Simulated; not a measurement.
# CuCl2Nd2Au2Ge2, PBE: a self-consistent calculation at fixed positions

Program: an electronic-structure code (development build), plane waves with its own PAW datasets. The cell is a stack of two films. It was generated, and needn't be a real material.

## Input

Lengths are in Å, energies in eV and positions fractional. Keys for the starting density, mixing and convergence are left out.

```yaml
crystal:
  lattice:
    - [3.981093, 0.0008, -0.000919]
    - [-1.989792, 3.750603, -0.000851]
    - [-0.003636, -0.005498, 15.749322]
  atoms:
    - { symbol: Cu, position: [0.890743, 0.801514, 0.141217] }
    - { symbol: Cl, position: [0.348154, 0.578249, 0.084211] }
    - { symbol: Cl, position: [0.513958, 0.0581, 0.231012] }
    - { symbol: Nd, position: [0.294295, 0.092973, 0.396077] }
    - { symbol: Nd, position: [0.377774, 0.192613, 0.727739] }
    - { symbol: Au, position: [0.629336, 0.815776, 0.565081] }
    - { symbol: Au, position: [0.080169, 0.52617, 0.874343] }
    - { symbol: Ge, position: [0.698949, 0.890857, 0.903003] }
    - { symbol: Ge, position: [0.070843, 0.49878, 0.56991] }
kpoints:
  mp_grid: { grid: [5, 5, 2], shift: [0.0, 0.0, 0.0] }
magnetization:
  spin_polarized: false
scf:
  occupations: { method: fermi_dirac }
  lower_state_search: "off"
hamiltonian:
  pseudopotentials: { kind: paw }
  xc: pbe
basis:
  ecutwfc: 420
```

## Result

- Free energy: -58332.7835 eV per cell, -6481.4204 eV per atom (its zero depends on the PAW datasets)
- Energy extrapolated to zero smearing: -58332.0470 eV per cell
- Valence electrons: 127
- k-points at the start of the run: 26
- Spin: not polarised

Electrons near each atom are the smooth valence density's integral over a sphere (radii in Å: Cu 1.40, Cl 1.28, Nd 1.40, Au 1.40, Ge 1.40). The spheres may overlap, only waves up to 11 Å⁻¹ are summed, and the values aren't ionic charges.

| Atom | Electrons |
|---|---|
| Cu 1 | 18.36 |
| Cl 2 | 6.28 |
| Cl 3 | 6.20 |
| Nd 4 | 11.43 |
| Nd 5 | 11.42 |
| Au 6 | 18.34 |
| Au 7 | 18.04 |
| Ge 8 | 13.09 |
| Ge 9 | 13.86 |

Long-wave Fourier components of the smooth valence density, as its integral over the cell times exp(-iG·r), in electrons:

| h k l | d, Å | Re | Im |
|---|---|---|---|
| 0 0 1 | 15.749 | 0.84 | 14.8 |
| 0 0 2 | 7.875 | 9.57 | -9.55 |
| 0 0 3 | 5.250 | -32.2 | 22.3 |
| 0 0 4 | 3.937 | -38.5 | -4.69 |
| 0 1 0 | 3.751 | 4.46 | 24.8 |
| 0 1 -1 | 3.650 | -8.89 | 25.7 |
| 0 1 1 | 3.648 | 1.99 | -3.12 |
| 1 0 0 | 3.517 | 6.05 | 2.39 |
| 1 -1 0 | 3.516 | 1.88 | 11.2 |
| 1 0 -1 | 3.433 | 8.43 | 10.1 |
| 1 0 1 | 3.432 | 16.5 | 7.44 |
| 1 -1 -1 | 3.432 | 22.5 | 14.1 |
| 1 -1 1 | 3.432 | -14.0 | -12.5 |
| 0 1 -2 | 3.387 | -25.5 | 13.5 |

This state isn't known to be the ground state.
